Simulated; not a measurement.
# Se3Pb2, PBE: a self-consistent calculation at fixed positions

Program: an electronic-structure code (development build), plane waves with its own PAW datasets. The cell is a known structure type with other elements put in, then strained and with its atoms displaced. It was generated, and needn't be a real material.

## Input

Lengths are in Å, energies in eV and positions fractional. Keys for the starting density, mixing and convergence are left out.

```yaml
crystal:
  lattice:
    - [0.887959, -3.878762, -0.071065]
    - [0.909896, -1.908924, -3.400834]
    - [8.493825, 3.703462, -0.094398]
  atoms:
    - { symbol: Se, position: [0.41683, 0.74413, 0.626776] }
    - { symbol: Se, position: [0.558276, 0.168463, 0.409082] }
    - { symbol: Se, position: [0.067959, 0.930689, 0.018265] }
    - { symbol: Pb, position: [0.843551, 0.562423, 0.20421] }
    - { symbol: Pb, position: [0.208167, 0.394422, 0.811182] }
kpoints:
  mp_grid: { grid: [6, 5, 2], shift: [0.5, 0.0, 0.0] }
magnetization:
  spin_polarized: false
scf:
  occupations: { method: fermi_dirac }
  lower_state_search: "off"
hamiltonian:
  pseudopotentials: { kind: paw }
  xc: pbe
basis:
  ecutwfc: 420
```

## Result

- Free energy: -40220.4450 eV per cell, -8044.0890 eV per atom (its zero depends on the PAW datasets)
- Energy extrapolated to zero smearing: -40220.4037 eV per cell
- Valence electrons: 76
- k-points at the start of the run: 30
- Spin: not polarised

Electrons near each atom are the smooth valence density's integral over a sphere (radii in Å: Se 1.40, Pb 1.40). The spheres may overlap, only waves up to 11 Å⁻¹ are summed, and the values aren't ionic charges.

| Atom | Electrons |
|---|---|
| Se 1 | 14.92 |
| Se 2 | 14.88 |
| Se 3 | 15.09 |
| Pb 4 | 12.03 |
| Pb 5 | 12.03 |

Long-wave Fourier components of the smooth valence density, as its integral over the cell times exp(-iG·r), in electrons:

| h k l | d, Å | Re | Im |
|---|---|---|---|
| 0 0 1 | 9.005 | 0.10 | 0.49 |
| 0 0 2 | 4.502 | 2.20 | -2.62 |
| 1 1 0 | 3.477 | 2.52 | 2.12 |
| 0 1 0 | 3.357 | 1.61 | 4.44 |
| 1 1 -1 | 3.351 | 0.00 | -6.57 |
| 1 0 -1 | 3.344 | 8.87 | -0.34 |
| 0 1 1 | 3.311 | -4.03 | 0.96 |
| 1 0 0 | 3.280 | -3.59 | -7.47 |
| 1 1 1 | 3.146 | 8.48 | 2.23 |
| 1 0 -2 | 3.008 | 2.42 | 0.31 |
| 0 1 -1 | 3.002 | 6.83 | 7.17 |
| 0 0 3 | 3.002 | 7.38 | -5.25 |
| 0 1 2 | 2.907 | 46.0 | 3.79 |
| 1 1 -2 | 2.886 | 42.4 | 15.1 |

This state isn't known to be the ground state.
